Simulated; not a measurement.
# Ru2F4, PBEsol: a self-consistent calculation at fixed positions

Program: an electronic-structure code (development build), plane waves with its own PAW datasets. The cell is a known structure type with other elements put in, at an estimated volume. It was generated, and needn't be a real material.

## Input

Lengths are in Å, energies in eV and positions fractional. Keys for the starting density, mixing and convergence are left out.

```yaml
crystal:
  lattice:
    - [4.60764035, 0.0, 0.0]
    - [0.0, 4.55744902, 0.0]
    - [-0.3871017, 0.0, 3.31020315]
  atoms:
    - { symbol: Ru, position: [0.0, 0.0, 0.0] }
    - { symbol: Ru, position: [0.5, 0.5, 0.5] }
    - { symbol: F, position: [0.3, 0.3, 0.044] }
    - { symbol: F, position: [0.2, 0.8, 0.456] }
    - { symbol: F, position: [0.7, 0.7, 0.956] }
    - { symbol: F, position: [0.8, 0.2, 0.544] }
kpoints:
  mp_grid: { grid: [4, 4, 5], shift: [0.0, 0.0, 0.0] }
magnetization:
  spin_polarized: false
scf:
  occupations: { method: gaussian, width: 0.1422 }
  lower_state_search: "off"
hamiltonian:
  pseudopotentials: { kind: paw }
  xc: pbesol
basis:
  ecutwfc: 420
```

## Result

- Free energy: -14827.4287 eV per cell, -2471.2381 eV per atom (its zero depends on the PAW datasets)
- Energy extrapolated to zero smearing: -14827.3996 eV per cell
- Valence electrons: 60
- k-points at the start of the run: 33
- Spin: not polarised

Electrons near each atom are the smooth valence density's integral over a sphere (radii in Å: Ru 1.40, F 0.96). The spheres may overlap, only waves up to 11 Å⁻¹ are summed, and the values aren't ionic charges.

| Atom | Electrons |
|---|---|
| Ru 1 | 15.68 |
| Ru 2 | 15.68 |
| F 3 | 6.80 |
| F 4 | 6.80 |
| F 5 | 6.80 |
| F 6 | 6.80 |

Long-wave Fourier components of the smooth valence density, as its integral over the cell times exp(-iG·r), in electrons:

| h k l | d, Å | Re | Im |
|---|---|---|---|
| 1 1 0 | 3.229 | 22.5 | 0.00 |
| 1 -1 0 | 3.229 | 22.5 | 0.00 |
| 1 0 -1 | 2.844 | 17.6 | 0.00 |
| 0 1 1 | 2.678 | 11.4 | 0.00 |
| 0 1 -1 | 2.678 | 11.4 | 0.00 |
| 1 0 1 | 2.545 | 5.59 | 0.00 |
| 1 1 -1 | 2.413 | -17.7 | 0.00 |
| 1 -1 -1 | 2.413 | 17.7 | 0.00 |
| 2 0 0 | 2.288 | -0.11 | 0.00 |
| 0 2 0 | 2.279 | -0.17 | 0.00 |
| 1 1 1 | 2.222 | -13.8 | 0.00 |
| 1 -1 1 | 2.222 | 13.8 | 0.00 |
| 2 1 0 | 2.045 | 9.06 | 0.00 |
| 2 -1 0 | 2.045 | -9.06 | 0.00 |

This state isn't known to be the ground state.
